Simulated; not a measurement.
# ReCs2Cl6, r2SCAN: a self-consistent calculation at fixed positions

Program: an electronic-structure code (development build), plane waves with its own PAW datasets. The cell is a known structure type with other elements put in, at an estimated volume. It was generated, and needn't be a real material.

## Input

Lengths are in Å, energies in eV and positions fractional. Keys for the starting density, mixing and convergence are left out.

```yaml
crystal:
  lattice:
    - [0.0, 5.35831159, 5.35831159]
    - [5.35831159, 0.0, 5.35831159]
    - [5.35831159, 5.35831159, 0.0]
  atoms:
    - { symbol: Re, position: [0.0, 0.0, 0.0], spin: 3.0 }
    - { symbol: Cs, position: [0.25, 0.25, 0.25] }
    - { symbol: Cs, position: [0.75, 0.75, 0.75] }
    - { symbol: Cl, position: [0.776830523, 0.223169477, 0.223169477] }
    - { symbol: Cl, position: [0.223169477, 0.776830523, 0.776830523] }
    - { symbol: Cl, position: [0.223169477, 0.776830523, 0.223169477] }
    - { symbol: Cl, position: [0.776830523, 0.223169477, 0.776830523] }
    - { symbol: Cl, position: [0.223169477, 0.223169477, 0.776830523] }
    - { symbol: Cl, position: [0.776830523, 0.776830523, 0.223169477] }
kpoints:
  mp_grid: { grid: [3, 3, 3], shift: [0.0, 0.0, 0.0] }
magnetization:
  spin_polarized: true
scf:
  occupations: { method: fermi_dirac, width: 0.051 }
hamiltonian:
  pseudopotentials: { kind: paw }
  xc: r2scan
basis:
  ecutwfc: 500
```

## Result

- Free energy: -28768.5545 eV per cell, -3196.5061 eV per atom (its zero depends on the PAW datasets)
- Energy extrapolated to zero smearing: -28768.5545 eV per cell
- Valence electrons: 75
- k-points at the start of the run: 4
- Spin: collinear
- Total spin moment of the cell: about 3.0 μB

Electrons near each atom are the smooth valence density's integral over a sphere (radii in Å: Re 1.40, Cs 1.40, Cl 1.28). The spheres may overlap, only waves up to 11 Å⁻¹ are summed, and the values aren't ionic charges. The spin moments are the program's own, from other spheres that don't overlap.

| Atom | Electrons | Spin moment, μB |
|---|---|---|
| Re 1 | 13.44 | 1.88 |
| Cs 2 | 6.67 | 0.01 |
| Cs 3 | 6.67 | 0.01 |
| Cl 4 | 6.25 | 0.05 |
| Cl 5 | 6.25 | 0.05 |
| Cl 6 | 6.25 | 0.05 |
| Cl 7 | 6.25 | 0.05 |
| Cl 8 | 6.25 | 0.05 |
| Cl 9 | 6.25 | 0.05 |

Long-wave Fourier components of the smooth valence density, as its integral over the cell times exp(-iG·r), in electrons:

| h k l | d, Å | Re | Im |
|---|---|---|---|
| 0 0 1 | 6.187 | 18.6 | 0.00 |
| 0 1 0 | 6.187 | 18.6 | 0.00 |
| 1 0 0 | 6.187 | 18.6 | 0.00 |
| 1 1 1 | 6.187 | 18.6 | 0.00 |
| 0 1 1 | 5.358 | 11.8 | 0.00 |
| 1 0 1 | 5.358 | 11.8 | 0.00 |
| 1 1 0 | 5.358 | 11.8 | 0.00 |
| 1 2 1 | 3.789 | 10.4 | 0.00 |
| 2 1 1 | 3.789 | 10.4 | 0.00 |
| 0 1 -1 | 3.789 | 10.4 | 0.00 |
| 1 0 -1 | 3.789 | 10.4 | 0.00 |
| 1 1 2 | 3.789 | 10.4 | 0.00 |
| 1 -1 0 | 3.789 | 10.4 | 0.00 |
| 1 1 -1 | 3.231 | 7.47 | 0.00 |

This state isn't known to be the ground state.
